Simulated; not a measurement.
# Mn2Ge2O6, PBE +U: a self-consistent calculation at fixed positions

Program: an electronic-structure code (development build), plane waves with its own PAW datasets. The cell matches entry 2000246 of the Crystallography Open Database, at 1.027 times its volume per atom.

## Input

Lengths are in Å, energies in eV and positions fractional. Keys for the starting density, mixing and convergence are left out.

```yaml
crystal:
  lattice:
    - [5.058872, 0.0, 0.0]
    - [-2.529436, 1.460373, 4.816632]
    - [2.529436, -4.381118, 0.0]
  atoms:
    - { symbol: Mn, position: [0.36388, 0.09164, 0.36388], spin: 4.5 }
    - { symbol: Mn, position: [0.63612, 0.90836, 0.63612], spin: 4.5 }
    - { symbol: Ge, position: [0.15687, 0.47061, 0.15687] }
    - { symbol: Ge, position: [0.84313, 0.52939, 0.84313] }
    - { symbol: O, position: [0.5599, 0.7221, 0.204] }
    - { symbol: O, position: [0.204, 0.7221, 0.9582] }
    - { symbol: O, position: [0.9582, 0.7221, 0.5599] }
    - { symbol: O, position: [0.4401, 0.2779, 0.796] }
    - { symbol: O, position: [0.796, 0.2779, 0.0418] }
    - { symbol: O, position: [0.0418, 0.2779, 0.4401] }
kpoints:
  mp_grid: { grid: [4, 4, 4], shift: [0.0, 0.0, 0.0] }
magnetization:
  spin_polarized: true
scf:
  occupations: { method: fermi_dirac }
hamiltonian:
  pseudopotentials: { kind: paw }
  xc: pbe
  hubbard:
    sites: [{ species: Mn, l: d, u_eff: 4.71 }]
    projectors: all-electron-ortho-atomic
total_charge: -1
basis:
  ecutwfc: 420
```

## Result

- Free energy: -19777.3937 eV per cell, -1977.7394 eV per atom (its zero depends on the PAW datasets)
- Energy extrapolated to zero smearing: -19777.3640 eV per cell
- Valence electrons: 95
- k-points at the start of the run: 36 (the crystal's symmetry wasn't imposed)
- Spin: collinear
- Total spin moment of the cell: about 9.5 μB

Electrons near each atom are the smooth valence density's integral over a sphere (radii in Å: Mn 1.40, Ge 1.40, O 0.95). The spheres may overlap, only waves up to 11 Å⁻¹ are summed, and the values aren't ionic charges. The spin moments are the program's own, from other spheres that don't overlap.

| Atom | Electrons | Spin moment, μB |
|---|---|---|
| Mn 1 | 14.21 | 4.08 |
| Mn 2 | 14.21 | 4.08 |
| Ge 3 | 14.43 | -0.02 |
| Ge 4 | 14.43 | -0.02 |
| O 5 | 5.81 | 0.03 |
| O 6 | 5.81 | 0.03 |
| O 7 | 5.81 | 0.03 |
| O 8 | 5.81 | 0.03 |
| O 9 | 5.81 | 0.03 |
| O 10 | 5.81 | 0.03 |

Long-wave Fourier components of the smooth valence density, as its integral over the cell times exp(-iG·r), in electrons:

| h k l | d, Å | Re | Im |
|---|---|---|---|
| 0 1 0 | 4.817 | -7.34 | 0.00 |
| 0 0 1 | 4.193 | -0.20 | 0.00 |
| 1 0 0 | 4.193 | -0.20 | 0.00 |
| 1 -1 1 | 4.193 | -0.20 | 0.00 |
| 0 1 -1 | 3.746 | -15.3 | 0.00 |
| 1 0 1 | 3.746 | -15.3 | 0.00 |
| 1 -1 0 | 3.746 | -15.3 | 0.00 |
| 0 1 1 | 2.787 | -29.4 | 0.00 |
| 1 1 0 | 2.787 | -29.4 | 0.00 |
| 1 -2 1 | 2.787 | -29.4 | 0.00 |
| 1 0 -1 | 2.529 | 24.7 | 0.00 |
| 1 -1 2 | 2.529 | 24.7 | 0.00 |
| 2 -1 1 | 2.529 | 24.7 | 0.00 |
| 0 2 -1 | 2.412 | 9.76 | 0.00 |

This state isn't known to be the ground state.
